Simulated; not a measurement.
# Tl2Ti2P2S10, a composed functional: a self-consistent calculation at fixed positions

Program: an electronic-structure code (development build), plane waves with its own PAW datasets. The cell matches entry 4000515 of the Crystallography Open Database, at 1.036 times its volume per atom.

## Input

Lengths are in Å, energies in eV and positions fractional. Keys for the starting density, mixing and convergence are left out.

```yaml
crystal:
  lattice:
    - [6.30081117, 0.0, 0.0]
    - [-0.23937619, 7.11827768, 0.0]
    - [-1.21055903, -2.59207359, 8.65689773]
  atoms:
    - { symbol: Tl, position: [0.27458, 0.31594, 0.5471] }
    - { symbol: Tl, position: [0.72542, 0.68406, 0.4529] }
    - { symbol: Ti, position: [0.5022, 0.2762, 0.0009] }
    - { symbol: Ti, position: [0.4978, 0.7238, 0.9991] }
    - { symbol: P, position: [0.723, 0.1032, 0.2715] }
    - { symbol: P, position: [0.277, 0.8968, 0.7285] }
    - { symbol: S, position: [0.3971, 0.0609, 0.1752] }
    - { symbol: S, position: [0.6029, 0.9391, 0.8248] }
    - { symbol: S, position: [0.333, 0.5428, 0.1337] }
    - { symbol: S, position: [0.667, 0.4572, 0.8663] }
    - { symbol: S, position: [0.8451, 0.3081, 0.1759] }
    - { symbol: S, position: [0.1549, 0.6919, 0.8241] }
    - { symbol: S, position: [0.1579, 0.1655, 0.8291] }
    - { symbol: S, position: [0.8421, 0.8345, 0.1709] }
    - { symbol: S, position: [0.7732, 0.185, 0.5029] }
    - { symbol: S, position: [0.2268, 0.815, 0.4971] }
kpoints:
  mp_grid: { grid: [3, 3, 2], shift: [0.0, 0.5, 0.0] }
magnetization:
  spin_polarized: false
scf:
  occupations: { method: fermi_dirac }
  lower_state_search: "off"
hamiltonian:
  pseudopotentials: { kind: paw }
  xc:
    exchange: { pbe: { weight: 1.0, kappa: 0.856, mu: 0.1799 } }
    correlation: pbe
basis:
  ecutwfc: 420
```

## Result

- Free energy: -38187.3734 eV per cell, -2386.7108 eV per atom (its zero depends on the PAW datasets)
- Energy extrapolated to zero smearing: -38187.3708 eV per cell
- Valence electrons: 120
- k-points at the start of the run: 10
- Spin: not polarised

Electrons near each atom are the smooth valence density's integral over a sphere (radii in Å: Tl 1.40, Ti 1.40, P 1.39, S 1.32). The spheres may overlap, only waves up to 11 Å⁻¹ are summed, and the values aren't ionic charges.

| Atom | Electrons |
|---|---|
| Tl 1 | 11.11 |
| Tl 2 | 11.11 |
| Ti 3 | 11.01 |
| Ti 4 | 11.01 |
| P 5 | 5.53 |
| P 6 | 5.53 |
| S 7 | 5.41 |
| S 8 | 5.41 |
| S 9 | 5.32 |
| S 10 | 5.32 |
| S 11 | 5.41 |
| S 12 | 5.41 |
| S 13 | 5.39 |
| S 14 | 5.39 |
| S 15 | 5.40 |
| S 16 | 5.40 |

Long-wave Fourier components of the smooth valence density, as its integral over the cell times exp(-iG·r), in electrons:

| h k l | d, Å | Re | Im |
|---|---|---|---|
| 0 0 1 | 8.657 | 9.72 | 0.00 |
| 0 1 0 | 6.819 | -0.94 | 0.00 |
| 0 1 -1 | 6.308 | -0.47 | 0.00 |
| 1 0 0 | 6.228 | -25.8 | 0.00 |
| 1 0 -1 | 5.453 | -35.2 | 0.00 |
| 1 -1 0 | 4.779 | 7.73 | 0.00 |
| 0 1 1 | 4.737 | -1.38 | 0.00 |
| 1 0 1 | 4.734 | -4.50 | 0.00 |
| 1 1 -1 | 4.521 | 5.63 | 0.00 |
| 1 1 0 | 4.437 | -2.74 | 0.00 |
| 1 -1 1 | 4.347 | -3.63 | 0.00 |
| 0 0 2 | 4.328 | 21.3 | 0.00 |
| 0 1 -2 | 4.247 | -4.79 | 0.00 |
| 1 -1 -1 | 4.037 | -9.86 | 0.00 |

This state isn't known to be the ground state.
